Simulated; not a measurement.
# Rh4Bi8, PBE: a self-consistent calculation at fixed positions

Program: an electronic-structure code (development build), plane waves with its own PAW datasets. The cell is a known structure type with other elements put in, then strained and with its atoms displaced. It was generated, and needn't be a real material.

## Input

Lengths are in Å, energies in eV and positions fractional. Keys for the starting density, mixing and convergence are left out.

```yaml
crystal:
  lattice:
    - [6.785307, -0.036531, -0.131378]
    - [-0.036531, 6.662005, 0.025019]
    - [-0.131378, 0.025019, 6.633544]
  atoms:
    - { symbol: Rh, position: [0.995638, 0.995795, 0.987959] }
    - { symbol: Rh, position: [0.517543, 0.987436, 0.540632] }
    - { symbol: Rh, position: [0.518918, 0.52212, 0.979898] }
    - { symbol: Rh, position: [0.007958, 0.53642, 0.462778] }
    - { symbol: Bi, position: [0.323508, 0.416539, 0.376639] }
    - { symbol: Bi, position: [0.09522, 0.650407, 0.8364] }
    - { symbol: Bi, position: [0.864977, 0.136815, 0.64289] }
    - { symbol: Bi, position: [0.612554, 0.852042, 0.098052] }
    - { symbol: Bi, position: [0.666989, 0.664816, 0.640648] }
    - { symbol: Bi, position: [0.850654, 0.371952, 0.171224] }
    - { symbol: Bi, position: [0.088123, 0.904942, 0.416026] }
    - { symbol: Bi, position: [0.415559, 0.122417, 0.905416] }
kpoints:
  mp_grid: { grid: [3, 3, 3], shift: [0.0, 0.0, 0.0] }
magnetization:
  spin_polarized: false
scf:
  occupations: { method: fermi_dirac }
  lower_state_search: "off"
hamiltonian:
  pseudopotentials: { kind: paw }
  xc: pbe
basis:
  ecutwfc: 420
```

## Result

- Free energy: -124780.0179 eV per cell, -10398.3348 eV per atom (its zero depends on the PAW datasets)
- Energy extrapolated to zero smearing: -124779.8942 eV per cell
- Valence electrons: 188
- k-points at the start of the run: 14
- Spin: not polarised

Electrons near each atom are the smooth valence density's integral over a sphere (radii in Å: Rh 1.40, Bi 1.40). The spheres may overlap, only waves up to 11 Å⁻¹ are summed, and the values aren't ionic charges.

| Atom | Electrons |
|---|---|
| Rh 1 | 16.26 |
| Rh 2 | 16.34 |
| Rh 3 | 16.42 |
| Rh 4 | 16.79 |
| Bi 5 | 12.89 |
| Bi 6 | 12.90 |
| Bi 7 | 13.02 |
| Bi 8 | 13.10 |
| Bi 9 | 13.01 |
| Bi 10 | 12.94 |
| Bi 11 | 12.99 |
| Bi 12 | 13.00 |

Long-wave Fourier components of the smooth valence density, as its integral over the cell times exp(-iG·r), in electrons:

| h k l | d, Å | Re | Im |
|---|---|---|---|
| 1 0 0 | 6.781 | 4.85 | 10.7 |
| 0 1 0 | 6.662 | 2.36 | 11.9 |
| 0 0 1 | 6.630 | -1.75 | 7.41 |
| 1 0 -1 | 4.836 | -8.75 | 10.1 |
| 1 -1 0 | 4.778 | 0.16 | 2.44 |
| 1 1 0 | 4.727 | -3.93 | 3.60 |
| 0 1 1 | 4.716 | -3.64 | 8.90 |
| 0 1 -1 | 4.682 | 9.59 | -13.6 |
| 1 0 1 | 4.651 | -16.7 | -1.35 |
| 1 -1 -1 | 3.938 | 20.7 | -4.15 |
| 1 1 -1 | 3.890 | 27.7 | -7.72 |
| 1 -1 1 | 3.817 | 27.0 | -4.24 |
| 1 1 1 | 3.809 | 18.3 | -7.53 |
| 2 0 0 | 3.390 | 45.9 | -6.57 |

This state isn't known to be the ground state.
